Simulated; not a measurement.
# Na2O2Rh, HSE06 with spin-orbit coupling: a self-consistent calculation at fixed positions

Program: an electronic-structure code (development build), plane waves with its own PAW datasets. The cell is a known structure type with other elements put in, then strained and with its atoms displaced. It was generated, and needn't be a real material.

## Input

Lengths are in Å, energies in eV and positions fractional. Keys for the starting density, mixing and convergence are left out.

```yaml
crystal:
  lattice:
    - [-0.028611, 2.992097, 0.101908]
    - [4.598506, -0.042058, 0.008896]
    - [2.275646, 1.318383, -4.944587]
  atoms:
    - { symbol: Na, position: [0.288432, 0.279382, 0.344153] }
    - { symbol: Na, position: [0.761306, 0.658126, 0.611189] }
    - { symbol: O, position: [0.34585, 0.868158, 0.26864] }
    - { symbol: O, position: [0.700739, 0.12171, 0.712517] }
    - { symbol: Rh, position: [0.98002, 0.995873, 0.00781] }
kpoints:
  mp_grid: { grid: [4, 3, 2], shift: [0, 0, 0] }
magnetization:
  noncollinear: true
  spin_orbit: true
scf:
  occupations: { method: cold, width: 0.0179 }
hamiltonian:
  pseudopotentials: { kind: paw_fr }
  xc: hse06
basis:
  ecutwfc: 420
```

## Result

The hybrid ran on the mesh above. Its free energy and density were then corrected to a 6×4×4 mesh, by adding the change that a PBE run showed between the two meshes.

- Free energy: -10510.6610 eV per cell, -2102.1322 eV per atom (its zero depends on the PAW datasets)
- Valence electrons: 47
- k-points at the start of the run: 14
- Spin: spinor wavefunctions, with every site's spin moment under 0.01 μB

Electrons near each atom are the smooth valence density's integral over a sphere (radii in Å: Na 1.40, O 0.95, Rh 1.40). The spheres may overlap, only waves up to 11 Å⁻¹ are summed, and the values aren't ionic charges.

| Atom | Electrons |
|---|---|
| Na 1 | 8.53 |
| Na 2 | 8.49 |
| O 3 | 5.75 |
| O 4 | 5.69 |
| Rh 5 | 16.64 |

Long-wave Fourier components of the smooth valence density, as its integral over the cell times exp(-iG·r), in electrons:

| h k l | d, Å | Re | Im |
|---|---|---|---|
| 0 0 1 | 4.992 | 1.81 | -2.26 |
| 0 1 0 | 4.184 | 15.1 | -0.54 |
| 0 1 1 | 4.169 | 13.0 | -1.93 |
| 1 0 0 | 2.914 | 5.43 | 2.05 |
| 1 0 1 | 2.812 | -5.73 | 1.54 |
| 0 1 -1 | 2.702 | 14.6 | 1.59 |
| 0 1 2 | 2.690 | 13.0 | 3.77 |
| 1 -1 0 | 2.527 | 12.7 | -1.84 |
| 0 0 2 | 2.496 | 0.54 | -2.15 |
| 1 1 1 | 2.483 | 12.4 | 3.38 |
| 1 -1 -1 | 2.304 | 2.55 | 5.16 |
| 0 2 1 | 2.299 | 24.8 | 6.79 |
| 1 0 -1 | 2.299 | 23.9 | -2.70 |
| 1 1 0 | 2.276 | -0.10 | 0.49 |

A later search on this cell and these settings reached a lower state, so the state above isn't the ground state.
